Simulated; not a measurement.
# NiSr7S8, PBE: a self-consistent calculation at fixed positions

Program: an electronic-structure code (development build), plane waves with its own PAW datasets. The cell is a crystal's, with a point defect. It was generated, and needn't be a real material.

## Input

Lengths are in Å, energies in eV and positions fractional. Keys for the starting density, mixing and convergence are left out.

```yaml
crystal:
  lattice:
    - [0.0, 6.04806353, 6.04806353]
    - [6.04806353, 0.0, 6.04806353]
    - [6.04806353, 6.04806353, 0.0]
  atoms:
    - { symbol: Ni, position: [0.0, 0.0, 0.0], spin: 3.0 }
    - { symbol: Sr, position: [0.0, 0.0, 0.5] }
    - { symbol: Sr, position: [0.0, 0.5, 0.0] }
    - { symbol: Sr, position: [0.0, 0.5, 0.5] }
    - { symbol: Sr, position: [0.5, 0.0, 0.0] }
    - { symbol: Sr, position: [0.5, 0.0, 0.5] }
    - { symbol: Sr, position: [0.5, 0.5, 0.0] }
    - { symbol: Sr, position: [0.5, 0.5, 0.5] }
    - { symbol: S, position: [0.25, 0.25, 0.25] }
    - { symbol: S, position: [0.257038557, 0.257038557, 0.742961443] }
    - { symbol: S, position: [0.257038557, 0.742961443, 0.257038557] }
    - { symbol: S, position: [0.257038557, 0.742961443, 0.742961443] }
    - { symbol: S, position: [0.742961443, 0.257038557, 0.257038557] }
    - { symbol: S, position: [0.742961443, 0.257038557, 0.742961443] }
    - { symbol: S, position: [0.742961443, 0.742961443, 0.257038557] }
    - { symbol: S, position: [0.75, 0.75, 0.75] }
kpoints:
  mp_grid: { grid: [3, 3, 3], shift: [0.0, 0.0, 0.0] }
magnetization:
  spin_polarized: true
scf:
  occupations: { method: fermi_dirac, width: 0.0633 }
hamiltonian:
  pseudopotentials: { kind: paw }
  xc: pbe
basis:
  ecutwfc: 420
total_charge: 1
```

## Result

- Free energy: -37898.7310 eV per cell, -2368.6707 eV per atom (its zero depends on the PAW datasets)
- Energy extrapolated to zero smearing: -37898.6748 eV per cell
- Valence electrons: 135
- k-points at the start of the run: 4
- Spin: collinear
- Total spin moment of the cell: about 1.8 μB

Electrons near each atom are the smooth valence density's integral over a sphere (radii in Å: Ni 1.38, Sr 1.40, S 1.32). The spheres may overlap, only waves up to 11 Å⁻¹ are summed, and the values aren't ionic charges. The spin moments are the program's own, from other spheres that don't overlap.

| Atom | Electrons | Spin moment, μB |
|---|---|---|
| Ni 1 | 16.55 | 1.39 |
| Sr 2 | 8.01 | 0.00 |
| Sr 3 | 8.01 | 0.00 |
| Sr 4 | 8.01 | 0.00 |
| Sr 5 | 8.01 | 0.00 |
| Sr 6 | 8.01 | 0.00 |
| Sr 7 | 8.01 | 0.00 |
| Sr 8 | 8.07 | 0.02 |
| S 9 | 5.32 | 0.00 |
| S 10 | 5.25 | 0.06 |
| S 11 | 5.25 | 0.06 |
| S 12 | 5.25 | 0.06 |
| S 13 | 5.25 | 0.06 |
| S 14 | 5.25 | 0.06 |
| S 15 | 5.25 | 0.06 |
| S 16 | 5.32 | 0.00 |

Long-wave Fourier components of the smooth valence density, as its integral over the cell times exp(-iG·r), in electrons:

| h k l | d, Å | Re | Im |
|---|---|---|---|
| 0 0 1 | 6.984 | 7.13 | 0.00 |
| 0 1 0 | 6.984 | 7.13 | 0.00 |
| 1 0 0 | 6.984 | 7.13 | 0.00 |
| 1 1 1 | 6.984 | 7.13 | 0.00 |
| 0 1 1 | 6.048 | 8.62 | 0.00 |
| 1 0 1 | 6.048 | 8.62 | 0.00 |
| 1 1 0 | 6.048 | 8.62 | 0.00 |
| 0 1 -1 | 4.277 | 8.96 | 0.00 |
| 1 0 -1 | 4.277 | 8.96 | 0.00 |
| 1 1 2 | 4.277 | 8.96 | 0.00 |
| 1 2 1 | 4.277 | 8.96 | 0.00 |
| 1 -1 0 | 4.277 | 8.96 | 0.00 |
| 2 1 1 | 4.277 | 8.96 | 0.00 |
| 1 1 -1 | 3.647 | 9.21 | 0.00 |

This state isn't known to be the ground state.
